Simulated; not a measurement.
# In2Co3S2, r2SCAN: a self-consistent calculation at fixed positions

Program: an electronic-structure code (development build), plane waves with its own PAW datasets. The cell is a slab in vacuum. It was generated, and needn't be a real material.

## Input

Lengths are in Å, energies in eV and positions fractional. Keys for the starting density, mixing and convergence are left out.

```yaml
crystal:
  lattice:
    - [5.236791, 0.0, 0.0]
    - [2.574881, -4.741679, 0.0]
    - [0.0, 0.0, 20.51177219]
  atoms:
    - { symbol: In, position: [0.78534, 0.827408, 0.51822562] }
    - { symbol: Co, position: [0.937528, 0.456649, 0.41439618] }
    - { symbol: Co, position: [0.317222, 0.287226, 0.52896881] }
    - { symbol: Co, position: [0.796803, 0.297684, 0.51647137] }
    - { symbol: S, position: [0.451258, 0.571441, 0.58560382] }
    - { symbol: S, position: [0.197053, 0.062803, 0.46225216] }
    - { symbol: In, position: [0.489291, 0.445576, 0.4227893] }
kpoints:
  mp_grid: { grid: [4, 4, 1], shift: [0.5, 0.0, 0.0] }
magnetization:
  spin_polarized: false
scf:
  occupations: { method: fermi_dirac, width: 0.0134 }
  lower_state_search: "off"
hamiltonian:
  pseudopotentials: { kind: paw }
  xc: r2scan
efield:
  axis: 3
  dipole_correction: true
  amplitude: -0.054
basis:
  ecutwfc: 500
```

## Result

- Free energy: -28426.7212 eV per cell, -4060.9602 eV per atom (its zero depends on the PAW datasets)
- Energy extrapolated to zero smearing: -28426.7178 eV per cell
- Valence electrons: 89
- k-points at the start of the run: 8
- Spin: not polarised

Electrons near each atom are the smooth valence density's integral over a sphere (radii in Å: In 1.40, Co 1.39, S 1.32). The spheres may overlap, only waves up to 11 Å⁻¹ are summed, and the values aren't ionic charges.

| Atom | Electrons |
|---|---|
| In 1 | 11.43 |
| Co 2 | 16.69 |
| Co 3 | 16.92 |
| Co 4 | 17.12 |
| S 5 | 5.26 |
| S 6 | 5.66 |
| In 7 | 11.58 |

Long-wave Fourier components of the smooth valence density, as its integral over the cell times exp(-iG·r), in electrons:

| h k l | d, Å | Re | Im |
|---|---|---|---|
| 0 0 1 | 20.512 | -82.7 | -6.67 |
| 0 0 2 | 10.256 | 65.9 | 10.2 |
| 0 0 3 | 6.837 | -43.8 | -8.54 |
| 0 0 4 | 5.128 | 22.8 | 1.66 |
| 0 1 0 | 4.742 | -27.0 | -27.1 |
| 0 1 1 | 4.620 | 21.4 | 34.2 |
| 0 1 -1 | 4.620 | 25.1 | 17.7 |
| 1 0 0 | 4.602 | 1.36 | 10.1 |
| 1 1 0 | 4.566 | -5.37 | -2.76 |
| 1 0 1 | 4.490 | 0.89 | -14.8 |
| 1 0 -1 | 4.490 | -3.40 | -4.61 |
| 1 1 1 | 4.457 | 0.28 | 3.96 |
| 1 1 -1 | 4.457 | 10.2 | -0.25 |
| 0 1 2 | 4.304 | -10.8 | -36.6 |

This state isn't known to be the ground state.
